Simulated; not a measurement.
# H16Na4Ga4, a composed functional: a self-consistent calculation at fixed positions

Program: an electronic-structure code (development build), plane waves with its own PAW datasets. The cell is strained, with displaced atoms. It was generated, and needn't be a real material.

## Input

Lengths are in Å, energies in eV and positions fractional. Keys for the starting density, mixing and convergence are left out.

```yaml
crystal:
  lattice:
    - [3.626411, 3.280814, 7.326523]
    - [3.508586, -3.134976, -0.0081]
    - [3.641159, 3.261502, -7.325025]
  atoms:
    - { symbol: H, position: [0.207797, 0.190118, 0.962021] }
    - { symbol: H, position: [0.717284, 0.190859, 0.467311] }
    - { symbol: H, position: [0.292499, 0.794165, 0.542071] }
    - { symbol: H, position: [0.786636, 0.8112, 0.031039] }
    - { symbol: H, position: [0.483377, 0.183439, 0.732145] }
    - { symbol: H, position: [0.974201, 0.176199, 0.22084] }
    - { symbol: H, position: [0.023007, 0.831562, 0.7695] }
    - { symbol: H, position: [0.525031, 0.821634, 0.274146] }
    - { symbol: H, position: [0.056468, 0.313545, 0.628419] }
    - { symbol: H, position: [0.565956, 0.316031, 0.133844] }
    - { symbol: H, position: [0.118755, 0.696962, 0.187939] }
    - { symbol: H, position: [0.618321, 0.689695, 0.684946] }
    - { symbol: H, position: [0.443407, 0.674995, 0.867684] }
    - { symbol: H, position: [0.941925, 0.706984, 0.365976] }
    - { symbol: H, position: [0.388318, 0.320778, 0.311605] }
    - { symbol: H, position: [0.881882, 0.302349, 0.806134] }
    - { symbol: Na, position: [0.308646, 0.643028, 0.059823] }
    - { symbol: Na, position: [0.811913, 0.644927, 0.558395] }
    - { symbol: Na, position: [0.195163, 0.351952, 0.44285] }
    - { symbol: Na, position: [0.696755, 0.350232, 0.943918] }
    - { symbol: Ga, position: [0.041225, 0.166222, 0.798116] }
    - { symbol: Ga, position: [0.534367, 0.171537, 0.282464] }
    - { symbol: Ga, position: [0.44286, 0.842516, 0.705684] }
    - { symbol: Ga, position: [0.957195, 0.840789, 0.217646] }
kpoints:
  mp_grid: { grid: [3, 4, 3], shift: [0.5, 0.0, 0.5] }
magnetization:
  spin_polarized: false
scf:
  occupations: { method: cold, width: 0.0734 }
  lower_state_search: "off"
hamiltonian:
  pseudopotentials: { kind: paw }
  xc: { exchange: rpw86, correlation: pbe }
basis:
  ecutwfc: 420
```

## Result

- Free energy: -21495.3567 eV per cell, -895.6399 eV per atom (its zero depends on the PAW datasets)
- Energy extrapolated to zero smearing: -21495.3567 eV per cell
- Valence electrons: 104
- k-points at the start of the run: 19
- Spin: not polarised

Electrons near each atom are the smooth valence density's integral over a sphere (radii in Å: H 0.66, Na 1.40, Ga 1.40). The spheres may overlap, only waves up to 11 Å⁻¹ are summed, and the values aren't ionic charges.

| Atom | Electrons |
|---|---|
| H 1 | 0.68 |
| H 2 | 0.63 |
| H 3 | 0.69 |
| H 4 | 0.64 |
| H 5 | 0.66 |
| H 6 | 0.69 |
| H 7 | 0.68 |
| H 8 | 0.67 |
| H 9 | 0.68 |
| H 10 | 0.70 |
| H 11 | 0.67 |
| H 12 | 0.65 |
| H 13 | 0.69 |
| H 14 | 0.74 |
| H 15 | 0.71 |
| H 16 | 0.71 |
| Na 17 | 8.18 |
| Na 18 | 8.18 |
| Na 19 | 8.17 |
| Na 20 | 8.19 |
| Ga 21 | 12.49 |
| Ga 22 | 12.43 |
| Ga 23 | 12.39 |
| Ga 24 | 12.49 |

Long-wave Fourier components of the smooth valence density, as the integral over the cell of the density times exp(-iG·r), in electrons:

| h k l | d, Å | Re | Im |
|---|---|---|---|
| 1 0 0 | 8.103 | 0.46 | -1.34 |
| 0 0 1 | 8.098 | 0.24 | -0.51 |
| 1 0 -1 | 7.326 | -1.12 | -0.10 |
| 1 0 1 | 4.860 | 1.71 | 1.22 |
| 0 1 0 | 4.677 | 4.21 | -0.97 |
| 2 0 -1 | 4.365 | 0.94 | 0.05 |
| 1 0 -2 | 4.363 | 0.59 | -1.90 |
| 0 1 1 | 4.222 | 0.15 | -1.41 |
| 1 1 0 | 4.216 | 1.16 | 0.11 |
| 2 0 0 | 4.051 | 16.4 | 3.37 |
| 0 0 2 | 4.049 | -17.6 | -0.10 |
| 1 -1 -1 | 3.948 | 14.3 | 3.14 |
| 1 1 -1 | 3.936 | -15.6 | -0.31 |
| 1 -1 0 | 3.904 | -0.01 | -1.02 |

This state isn't known to be the ground state.
